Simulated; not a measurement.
# S4Re2Cd, PBE: a self-consistent calculation at fixed positions

Program: an electronic-structure code (development build), plane waves with its own PAW datasets. The cell is a slab in vacuum. It was generated, and needn't be a real material.

## Input

Lengths are in Å, energies in eV and positions fractional. Keys for the starting density, mixing and convergence are left out.

```yaml
crystal:
  lattice:
    - [6.553951, 0.0, 0.0]
    - [2.094551, 5.103661, 0.0]
    - [0.0, 0.0, 20.66935135]
  atoms:
    - { symbol: S, position: [0.038234, 0.263866, 0.5460817] }
    - { symbol: S, position: [0.456071, 0.496665, 0.47484812] }
    - { symbol: S, position: [0.774189, 0.850069, 0.4112369] }
    - { symbol: S, position: [0.655876, 0.933178, 0.5887631] }
    - { symbol: Re, position: [0.734667, 0.621206, 0.50531335] }
    - { symbol: Re, position: [0.347067, 0.311378, 0.56372381] }
    - { symbol: Cd, position: [0.113399, 0.936707, 0.44572014] }
kpoints:
  mp_grid: { grid: [3, 4, 1], shift: [0.0, 0.0, 0.0] }
magnetization:
  spin_polarized: false
scf:
  occupations: { method: fermi_dirac, width: 0.0555 }
  lower_state_search: "off"
hamiltonian:
  pseudopotentials: { kind: paw }
  xc: pbe
efield:
  axis: 3
  dipole_correction: true
  amplitude: 0.072
basis:
  ecutwfc: 420
```

## Result

- Free energy: -33595.4643 eV per cell, -4799.3520 eV per atom (its zero depends on the PAW datasets)
- Energy extrapolated to zero smearing: -33595.4160 eV per cell
- Valence electrons: 74
- k-points at the start of the run: 7
- Spin: not polarised

Electrons near each atom are the smooth valence density's integral over a sphere (radii in Å: S 1.32, Re 1.40, Cd 1.40). The spheres may overlap, only waves up to 11 Å⁻¹ are summed, and the values aren't ionic charges.

| Atom | Electrons |
|---|---|
| S 1 | 5.58 |
| S 2 | 5.47 |
| S 3 | 5.21 |
| S 4 | 5.34 |
| Re 5 | 13.62 |
| Re 6 | 13.66 |
| Cd 7 | 18.60 |

Long-wave Fourier components of the smooth valence density, as its integral over the cell times exp(-iG·r), in electrons:

| h k l | d, Å | Re | Im |
|---|---|---|---|
| 0 0 1 | 20.669 | -68.5 | 0.37 |
| 0 0 2 | 10.335 | 53.7 | -0.29 |
| 0 0 3 | 6.890 | -34.2 | -0.47 |
| 1 0 0 | 6.063 | 3.00 | -2.84 |
| 1 0 1 | 5.818 | -2.67 | -4.28 |
| 1 0 -1 | 5.818 | -3.29 | 9.75 |
| 1 0 2 | 5.230 | 2.66 | 10.2 |
| 1 0 -2 | 5.230 | 2.94 | -14.4 |
| 0 0 4 | 5.167 | 15.0 | 1.76 |
| 0 1 0 | 5.104 | 4.56 | 4.74 |
| 0 1 1 | 4.955 | 5.21 | -10.3 |
| 0 1 -1 | 4.955 | -11.4 | 1.30 |
| 1 1 0 | 4.935 | -1.75 | -1.96 |
| 1 1 1 | 4.800 | -2.32 | -6.20 |

This state isn't known to be the ground state.
